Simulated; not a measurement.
# Er2Bi2, PBE: a self-consistent calculation at fixed positions

Program: an electronic-structure code (development build), plane waves with its own PAW datasets. The cell is a crystal's, with a point defect. It was generated, and needn't be a real material.

## Input

Lengths are in Å, energies in eV and positions fractional. Keys for the starting density, mixing and convergence are left out.

```yaml
crystal:
  lattice:
    - [-2.900889, -0.019012, 2.962072]
    - [3.118565, -0.044019, 3.179748]
    - [-0.025008, 6.064879, -0.063031]
  atoms:
    - { symbol: Er, position: [0.014284, 0.004947, 0.979369] }
    - { symbol: Bi, position: [0.466246, 0.535843, 0.484882] }
    - { symbol: Bi, position: [0.050548, 0.018639, 0.50474] }
    - { symbol: Er, position: [0.519151, 0.487999, 0.010731] }
kpoints:
  mp_grid: { grid: [4, 4, 3], shift: [0.5, 0.0, 0.5] }
magnetization:
  spin_polarized: false
scf:
  occupations: { method: fermi_dirac }
  lower_state_search: "off"
hamiltonian:
  pseudopotentials: { kind: paw }
  xc: pbe
basis:
  ecutwfc: 420
```

## Result

- Free energy: -48963.6538 eV per cell, -12240.9135 eV per atom (its zero depends on the PAW datasets)
- Energy extrapolated to zero smearing: -48963.1677 eV per cell
- Valence electrons: 74
- k-points at the start of the run: 24
- Spin: not polarised

Electrons near each atom are the smooth valence density's integral over a sphere (radii in Å: Er 1.40, Bi 1.40). The spheres may overlap, only waves up to 11 Å⁻¹ are summed, and the values aren't ionic charges.

| Atom | Electrons |
|---|---|
| Er 1 | 20.21 |
| Bi 2 | 13.05 |
| Bi 3 | 13.06 |
| Er 4 | 20.21 |

Long-wave Fourier components of the smooth valence density, as its integral over the cell times exp(-iG·r), in electrons:

| h k l | d, Å | Re | Im |
|---|---|---|---|
| 0 0 1 | 6.064 | 13.7 | 0.39 |
| 0 1 0 | 4.452 | 0.24 | -0.74 |
| 1 0 0 | 4.145 | -0.23 | -4.93 |
| 0 1 -1 | 3.623 | -0.49 | -7.07 |
| 0 1 1 | 3.555 | -0.05 | 1.62 |
| 1 0 -1 | 3.436 | -0.05 | 0.98 |
| 1 0 1 | 3.408 | 0.38 | 9.31 |
| 1 1 0 | 3.064 | 44.8 | -5.98 |
| 0 0 2 | 3.032 | 44.4 | 2.81 |
| 1 -1 0 | 3.004 | 43.8 | -1.87 |
| 1 1 -1 | 2.758 | 13.3 | 0.51 |
| 1 1 1 | 2.713 | 13.8 | 1.17 |
| 1 -1 1 | 2.700 | 13.7 | -4.50 |
| 1 -1 -1 | 2.684 | 13.2 | -5.38 |

This state isn't known to be the ground state.
